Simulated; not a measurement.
# B6Cr2Er, PBE: a self-consistent calculation at fixed positions

Program: an electronic-structure code (development build), plane waves with its own PAW datasets. The cell is a known structure type with other elements put in, then strained and with its atoms displaced. It was generated, and needn't be a real material.

## Input

Lengths are in Å, energies in eV and positions fractional. Keys for the starting density, mixing and convergence are left out.

```yaml
crystal:
  lattice:
    - [-1.60265, 3.266504, 4.095921]
    - [3.083836, -0.042854, -0.012092]
    - [1.51321, 3.152155, -4.039581]
  atoms:
    - { symbol: B, position: [0.543287, 0.336543, 0.973552] }
    - { symbol: B, position: [0.067954, 0.346498, 0.457381] }
    - { symbol: B, position: [0.497669, 0.660266, 0.050412] }
    - { symbol: B, position: [0.948857, 0.714233, 0.545968] }
    - { symbol: Cr, position: [0.365694, 0.871982, 0.665788] }
    - { symbol: Cr, position: [0.648522, 0.063881, 0.388156] }
    - { symbol: Er, position: [0.981967, 0.037144, 0.966091] }
    - { symbol: B, position: [0.644813, 0.477726, 0.64512] }
    - { symbol: B, position: [0.332829, 0.512574, 0.327346] }
kpoints:
  mp_grid: { grid: [4, 6, 4], shift: [0.0, 0.0, 0.0] }
magnetization:
  spin_polarized: true
scf:
  occupations: { method: fermi_dirac }
hamiltonian:
  pseudopotentials: { kind: paw }
  xc: pbe
basis:
  ecutwfc: 420
```

## Result

- Free energy: -19778.7286 eV per cell, -2197.6365 eV per atom (its zero depends on the PAW datasets)
- Energy extrapolated to zero smearing: -19778.6360 eV per cell
- Valence electrons: 68
- k-points at the start of the run: 52
- Spin: collinear
- Total spin moment of the cell: about 2.4 μB

Electrons near each atom are the smooth valence density's integral over a sphere (radii in Å: B 1.15, Cr 1.40, Er 1.40). The spheres may overlap, only waves up to 11 Å⁻¹ are summed, and the values aren't ionic charges. The spin moments are the program's own, from other spheres that don't overlap.

| Atom | Electrons | Spin moment, μB |
|---|---|---|
| B 1 | 3.75 | 0.00 |
| B 2 | 3.42 | 0.00 |
| B 3 | 3.85 | 0.00 |
| B 4 | 3.44 | 0.00 |
| Cr 5 | 14.53 | -0.06 |
| Cr 6 | 14.66 | -0.06 |
| Er 7 | 20.17 | 2.58 |
| B 8 | 3.53 | 0.00 |
| B 9 | 3.28 | 0.00 |

Long-wave Fourier components of the smooth valence density, as its integral over the cell times exp(-iG·r), in electrons:

| h k l | d, Å | Re | Im |
|---|---|---|---|
| 1 0 0 | 5.078 | 0.50 | 2.99 |
| 0 0 1 | 4.993 | 0.49 | 6.03 |
| 1 0 -1 | 4.061 | 9.95 | -1.97 |
| 1 0 1 | 3.208 | 26.1 | 1.30 |
| 1 -1 -1 | 2.889 | 18.6 | 1.30 |
| 0 1 0 | 2.875 | 23.3 | -0.06 |
| 1 -1 0 | 2.809 | -1.66 | 8.87 |
| 0 1 1 | 2.749 | -2.53 | -0.68 |
| 2 0 0 | 2.539 | 11.9 | 2.33 |
| 2 0 -1 | 2.510 | 26.7 | 1.08 |
| 0 0 2 | 2.496 | 11.6 | 5.70 |
| 1 0 -2 | 2.479 | 23.8 | 0.26 |
| 2 -1 -1 | 2.326 | 18.1 | 1.99 |
| 0 1 -1 | 2.295 | 9.62 | -5.94 |

This state isn't known to be the ground state. An open f shell has many self-consistent states, and a run often ends in a higher one.
